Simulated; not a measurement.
# Lu2Co4, PBE with spin-orbit coupling: a self-consistent calculation at fixed positions

Program: an electronic-structure code (development build), plane waves with its own PAW datasets. The cell is strained, with displaced atoms. It was generated, and needn't be a real material.

## Input

Lengths are in Å, energies in eV and positions fractional. Keys for the starting density, mixing and convergence are left out.

```yaml
crystal:
  lattice:
    - [-0.007223, 3.731859, 3.591073]
    - [3.653104, -0.019659, 3.60351]
    - [3.533994, 3.625186, 0.099451]
  atoms:
    - { symbol: Lu, position: [0.002603, 0.008311, 0.015813] }
    - { symbol: Lu, position: [0.246673, 0.276639, 0.208568] }
    - { symbol: Co, position: [0.5806, 0.655578, 0.625434] }
    - { symbol: Co, position: [0.140688, 0.612895, 0.641012] }
    - { symbol: Co, position: [0.656875, 0.601197, 0.122145] }
    - { symbol: Co, position: [0.64762, 0.114016, 0.592003] }
kpoints:
  mp_grid: { grid: [4, 4, 5], shift: [0.5, 0.0, 0.5] }
magnetization:
  noncollinear: true
  spin_orbit: true
scf:
  occupations: { method: fermi_dirac }
hamiltonian:
  pseudopotentials: { kind: paw_fr }
  xc: pbe
basis:
  ecutwfc: 420
```

## Result

- Free energy: -50005.6202 eV per cell, -8334.2700 eV per atom (its zero depends on the PAW datasets)
- Energy extrapolated to zero smearing: -50005.4665 eV per cell
- Valence electrons: 118
- k-points at the start of the run: 40
- Spin: spinor wavefunctions, with every site's spin moment under 0.01 μB

Electrons near each atom are the smooth valence density's integral over a sphere (radii in Å: Lu 1.40, Co 1.39). The spheres may overlap, only waves up to 11 Å⁻¹ are summed, and the values aren't ionic charges.

| Atom | Electrons |
|---|---|
| Lu 1 | 23.03 |
| Lu 2 | 23.04 |
| Co 3 | 16.74 |
| Co 4 | 16.75 |
| Co 5 | 16.75 |
| Co 6 | 16.74 |

Long-wave Fourier components of the smooth valence density, as the integral over the cell of the density times exp(-iG·r), in electrons:

| h k l | d, Å | Re | Im |
|---|---|---|---|
| 0 1 0 | 4.225 | -3.02 | -0.47 |
| 1 0 0 | 4.203 | 0.46 | -1.04 |
| 1 1 1 | 4.197 | -3.81 | -2.58 |
| 0 0 1 | 4.043 | 4.11 | -2.09 |
| 1 0 1 | 3.686 | 10.6 | -7.49 |
| 0 1 1 | 3.594 | -9.21 | -5.07 |
| 1 1 0 | 3.546 | 1.96 | 1.49 |
| 1 -1 0 | 2.620 | 29.6 | 9.31 |
| 2 1 1 | 2.588 | 31.5 | -5.11 |
| 1 2 1 | 2.565 | 30.8 | -4.51 |
| 1 1 2 | 2.529 | 28.1 | 2.09 |
| 0 1 -1 | 2.524 | 29.0 | -5.68 |
| 1 0 -1 | 2.485 | 28.9 | -0.65 |
| 2 0 1 | 2.240 | 19.7 | 29.3 |

A later search on this cell and these settings reached a state 42 meV per atom lower, so the state above isn't the ground state.
